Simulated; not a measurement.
# Cd3Nb, PBE: a self-consistent calculation at fixed positions

Program: an electronic-structure code (development build), plane waves with its own PAW datasets. The cell matches entry 2310296 of the Crystallography Open Database, at 0.974 times its volume per atom.

## Input

Lengths are in Å, energies in eV and positions fractional. Keys for the starting density, mixing and convergence are left out.

```yaml
crystal:
  lattice:
    - [4.177456, 0.0, 0.0]
    - [0.0, 4.177456, 0.0]
    - [0.0, 0.0, 4.177456]
  atoms:
    - { symbol: Cd, position: [0.0, 0.5, 0.5] }
    - { symbol: Cd, position: [0.5, 0.0, 0.5] }
    - { symbol: Cd, position: [0.5, 0.5, 0.0] }
    - { symbol: Nb, position: [0.0, 0.0, 0.0] }
kpoints:
  mp_grid: { grid: [4, 4, 4], shift: [0.0, 0.0, 0.0] }
magnetization:
  spin_polarized: false
scf:
  occupations: { method: fermi_dirac }
  lower_state_search: "off"
hamiltonian:
  pseudopotentials: { kind: paw }
  xc: pbe
basis:
  ecutwfc: 420
```

## Result

- Free energy: -29314.9013 eV per cell, -7328.7253 eV per atom (its zero depends on the PAW datasets)
- Energy extrapolated to zero smearing: -29314.8838 eV per cell
- Valence electrons: 73
- k-points at the start of the run: 10
- Spin: not polarised

Electrons near each atom are the smooth valence density's integral over a sphere (radii in Å: Cd 1.40, Nb 1.40). The spheres may overlap, only waves up to 11 Å⁻¹ are summed, and the values aren't ionic charges.

| Atom | Electrons |
|---|---|
| Cd 1 | 18.99 |
| Cd 2 | 18.99 |
| Cd 3 | 18.99 |
| Nb 4 | 11.24 |

Long-wave Fourier components of the smooth valence density, as its integral over the cell times exp(-iG·r), in electrons:

| h k l | d, Å | Re | Im |
|---|---|---|---|
| 0 0 1 | 4.178 | -6.93 | 0.00 |
| 0 1 0 | 4.178 | -6.93 | 0.00 |
| 1 0 0 | 4.178 | -6.93 | 0.00 |
| 0 1 1 | 2.954 | -6.75 | 0.00 |
| 0 1 -1 | 2.954 | -6.75 | 0.00 |
| 1 0 1 | 2.954 | -6.75 | 0.00 |
| 1 0 -1 | 2.954 | -6.75 | 0.00 |
| 1 1 0 | 2.954 | -6.75 | 0.00 |
| 1 -1 0 | 2.954 | -6.75 | 0.00 |
| 1 1 1 | 2.412 | 38.9 | 0.00 |
| 1 1 -1 | 2.412 | 38.9 | 0.00 |
| 1 -1 1 | 2.412 | 38.9 | 0.00 |
| 1 -1 -1 | 2.412 | 38.9 | 0.00 |
| 0 0 2 | 2.089 | 33.1 | 0.00 |

This state isn't known to be the ground state.
